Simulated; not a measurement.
# O6Bi2Ag2, PBE: a self-consistent calculation at fixed positions

Program: an electronic-structure code (development build), plane waves with its own PAW datasets. The cell matches entry 1509237 of the Crystallography Open Database, at 1.009 times its volume per atom.

## Input

Lengths are in Å, energies in eV and positions fractional. Keys for the starting density, mixing and convergence are left out.

```yaml
crystal:
  lattice:
    - [5.658058, 0.0, 0.0]
    - [-2.829029, 4.900022, 0.0]
    - [0.0, -3.266678, 5.388916]
  atoms:
    - { symbol: O, position: [0.5375, 0.479, 0.7815] }
    - { symbol: O, position: [0.3025, 0.84, 0.7815] }
    - { symbol: O, position: [0.9415, 0.244, 0.7815] }
    - { symbol: O, position: [0.4625, 0.521, 0.2185] }
    - { symbol: O, position: [0.6975, 0.16, 0.2185] }
    - { symbol: O, position: [0.0585, 0.756, 0.2185] }
    - { symbol: Bi, position: [0.3404, 0.6808, 0.0212] }
    - { symbol: Bi, position: [0.6596, 0.3192, 0.9788] }
    - { symbol: Ag, position: [0.1312, 0.2624, 0.3936] }
    - { symbol: Ag, position: [0.8688, 0.7376, 0.6064] }
kpoints:
  mp_grid: { grid: [4, 4, 4], shift: [0.0, 0.0, 0.5] }
magnetization:
  spin_polarized: false
scf:
  occupations: { method: cold, width: 0.0416 }
  lower_state_search: "off"
hamiltonian:
  pseudopotentials: { kind: paw }
  xc: pbe
basis:
  ecutwfc: 420
```

## Result

- Free energy: -43369.4183 eV per cell, -4336.9418 eV per atom (its zero depends on the PAW datasets)
- Energy extrapolated to zero smearing: -43369.4195 eV per cell
- Valence electrons: 104
- k-points at the start of the run: 12
- Spin: not polarised

Electrons near each atom are the smooth valence density's integral over a sphere (radii in Å: O 0.95, Bi 1.40, Ag 1.40). The spheres may overlap, only waves up to 11 Å⁻¹ are summed, and the values aren't ionic charges.

| Atom | Electrons |
|---|---|
| O 1 | 5.63 |
| O 2 | 5.63 |
| O 3 | 5.63 |
| O 4 | 5.63 |
| O 5 | 5.63 |
| O 6 | 5.63 |
| Bi 7 | 13.12 |
| Bi 8 | 13.12 |
| Ag 9 | 17.83 |
| Ag 10 | 17.83 |

Long-wave Fourier components of the smooth valence density, as its integral over the cell times exp(-iG·r), in electrons:

| h k l | d, Å | Re | Im |
|---|---|---|---|
| 0 0 1 | 5.389 | 3.80 | 0.00 |
| 1 0 0 | 4.689 | 5.84 | 0.00 |
| 1 -1 0 | 4.689 | 5.84 | 0.00 |
| 0 1 -1 | 4.689 | 5.84 | 0.00 |
| 0 1 0 | 4.190 | -15.3 | 0.00 |
| 1 0 -1 | 4.190 | -15.3 | 0.00 |
| 1 -1 1 | 4.190 | -15.3 | 0.00 |
| 0 1 -2 | 3.118 | -33.6 | 0.00 |
| 1 0 1 | 3.118 | -33.6 | 0.00 |
| 1 -1 -1 | 3.118 | -33.6 | 0.00 |
| 2 -1 0 | 2.829 | 27.1 | 0.00 |
| 1 1 -1 | 2.829 | 27.1 | 0.00 |
| 1 -2 1 | 2.829 | 27.1 | 0.00 |
| 1 0 -2 | 2.699 | -15.5 | 0.00 |

This state isn't known to be the ground state.
